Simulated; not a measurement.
# RbIO3SbMgCu, a composed functional: a self-consistent calculation at fixed positions

Program: an electronic-structure code (development build), plane waves with its own PAW datasets. The cell is a stack of two films. It was generated, and needn't be a real material.

## Input

Lengths are in Å, energies in eV and positions fractional. Keys for the starting density, mixing and convergence are left out.

```yaml
crystal:
  lattice:
    - [4.325906, 0.020935, -0.008779]
    - [-0.020935, -4.322768, 0.078329]
    - [-0.0156, -0.139196, 7.928751]
  atoms:
    - { symbol: Rb, position: [0.548904, 0.854811, 0.15484] }
    - { symbol: I, position: [0.031863, 0.341531, 0.456278] }
    - { symbol: O, position: [0.514017, 0.351357, 0.438811] }
    - { symbol: O, position: [0.00302, 0.364087, 0.149863] }
    - { symbol: O, position: [0.022616, 0.901464, 0.447006] }
    - { symbol: Sb, position: [0.1892, 0.602264, 0.711782] }
    - { symbol: Mg, position: [0.696861, 0.096348, 0.726708] }
    - { symbol: Cu, position: [0.198985, 0.138231, 0.908109] }
kpoints:
  mp_grid: { grid: [4, 4, 3], shift: [0.0, 0.5, 0.5] }
magnetization:
  spin_polarized: false
scf:
  occupations: { method: fermi_dirac }
  lower_state_search: "off"
hamiltonian:
  pseudopotentials: { kind: paw }
  xc:
    exchange: { pbe: { weight: 1.0, kappa: 0.732, mu: 0.2536 } }
    correlation: pbe
basis:
  ecutwfc: 420
```

## Result

- Free energy: -27603.9465 eV per cell, -3450.4933 eV per atom (its zero depends on the PAW datasets)
- Energy extrapolated to zero smearing: -27603.8917 eV per cell
- Valence electrons: 88
- k-points at the start of the run: 24
- Spin: not polarised

Electrons near each atom are the smooth valence density's integral over a sphere (radii in Å: Rb 1.40, I 1.40, O 0.95, Sb 1.40, Mg 1.40, Cu 1.40). The spheres may overlap, only waves up to 11 Å⁻¹ are summed, and the values aren't ionic charges.

| Atom | Electrons |
|---|---|
| Rb 1 | 7.48 |
| I 2 | 15.43 |
| O 3 | 5.59 |
| O 4 | 5.42 |
| O 5 | 5.67 |
| Sb 6 | 13.34 |
| Mg 7 | 8.99 |
| Cu 8 | 18.47 |

Long-wave Fourier components of the smooth valence density, as its integral over the cell times exp(-iG·r), in electrons:

| h k l | d, Å | Re | Im |
|---|---|---|---|
| 0 0 1 | 7.925 | -7.16 | 12.8 |
| 1 0 0 | 4.326 | 18.7 | -19.5 |
| 0 1 0 | 4.321 | 2.60 | -21.6 |
| 0 0 2 | 3.962 | 3.53 | 10.3 |
| 0 1 1 | 3.852 | 16.8 | 4.86 |
| 1 0 -1 | 3.803 | -18.4 | -9.35 |
| 1 0 1 | 3.791 | 3.78 | -6.72 |
| 0 1 -1 | 3.738 | 12.3 | -5.79 |
| 1 -1 0 | 3.072 | -2.30 | 13.3 |
| 1 1 0 | 3.042 | -10.0 | -4.50 |
| 0 1 2 | 2.974 | 17.1 | -4.66 |
| 1 0 -2 | 2.927 | -3.31 | -14.0 |
| 1 0 2 | 2.917 | 22.4 | 0.35 |
| 1 -1 -1 | 2.892 | 9.23 | -1.58 |

This state isn't known to be the ground state.
